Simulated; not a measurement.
# Sr2CuO6WF, r2SCAN: a self-consistent calculation at fixed positions

Program: an electronic-structure code (development build), plane waves with its own PAW datasets. The cell is a crystal's, with a point defect. It was generated, and needn't be a real material.

## Input

Lengths are in Å, energies in eV and positions fractional. Keys for the starting density, mixing and convergence are left out.

```yaml
crystal:
  lattice:
    - [0.010602, 5.707916, -0.051784]
    - [5.626299, 0.010602, 0.0356]
    - [2.790859, 2.899394, -4.339067]
  atoms:
    - { symbol: Sr, position: [0.755173, 0.2679, 0.515553] }
    - { symbol: Sr, position: [0.261071, 0.767167, 0.505234] }
    - { symbol: Cu, position: [0.990885, 0.00968, 0.995851] }
    - { symbol: O, position: [0.256638, 0.256234, 0.466468] }
    - { symbol: O, position: [0.71568, 0.743362, 0.534209] }
    - { symbol: W, position: [0.489164, 0.476713, 0.024509] }
    - { symbol: O, position: [0.231778, 0.282097, 0.990968] }
    - { symbol: O, position: [0.328384, 0.776774, 0.981187] }
    - { symbol: O, position: [0.770466, 0.713354, 0.987132] }
    - { symbol: O, position: [0.69945, 0.20266, 0.990542] }
    - { symbol: F, position: [0.688645, 0.075952, 0.230776] }
kpoints:
  mp_grid: { grid: [4, 4, 4], shift: [0.5, 0.5, 0.0] }
magnetization:
  spin_polarized: false
scf:
  occupations: { method: methfessel_paxton, width: 0.0567 }
  lower_state_search: "off"
hamiltonian:
  pseudopotentials: { kind: paw }
  xc: r2scan
basis:
  ecutwfc: 500
```

## Result

- Free energy: -28358.6168 eV per cell, -2578.0561 eV per atom (its zero depends on the PAW datasets)
- Energy extrapolated to zero smearing: -28358.6168 eV per cell
- Valence electrons: 96
- k-points at the start of the run: 32
- Spin: not polarised

Electrons near each atom are the smooth valence density's integral over a sphere (radii in Å: Sr 1.40, Cu 1.40, O 0.95, W 1.40, F 0.96). The spheres may overlap, only waves up to 11 Å⁻¹ are summed, and the values aren't ionic charges.

| Atom | Electrons |
|---|---|
| Sr 1 | 7.98 |
| Sr 2 | 8.02 |
| Cu 3 | 19.18 |
| O 4 | 5.73 |
| O 5 | 5.67 |
| W 6 | 13.22 |
| O 7 | 5.71 |
| O 8 | 5.72 |
| O 9 | 5.71 |
| O 10 | 6.35 |
| F 11 | 7.31 |

Long-wave Fourier components of the smooth valence density, as its integral over the cell times exp(-iG·r), in electrons:

| h k l | d, Å | Re | Im |
|---|---|---|---|
| 1 0 1 | 4.806 | 8.10 | 4.94 |
| 0 1 0 | 4.746 | 11.8 | -4.86 |
| 1 0 0 | 4.726 | -0.24 | 6.05 |
| 0 1 1 | 4.691 | 2.74 | -6.06 |
| 0 0 1 | 4.330 | 24.5 | -4.43 |
| 1 1 1 | 4.014 | 27.7 | 4.42 |
| 1 -1 0 | 3.999 | 18.9 | 6.50 |
| 1 -1 1 | 2.970 | 24.1 | 4.94 |
| 1 1 2 | 2.950 | 20.6 | -8.63 |
| 1 1 0 | 2.938 | 19.9 | 4.00 |
| 1 -1 -1 | 2.906 | 17.8 | 0.05 |
| 2 0 1 | 2.854 | 19.6 | 5.29 |
| 0 2 1 | 2.813 | 18.5 | -8.62 |
| 1 0 2 | 2.595 | 11.1 | -1.11 |

This state isn't known to be the ground state.
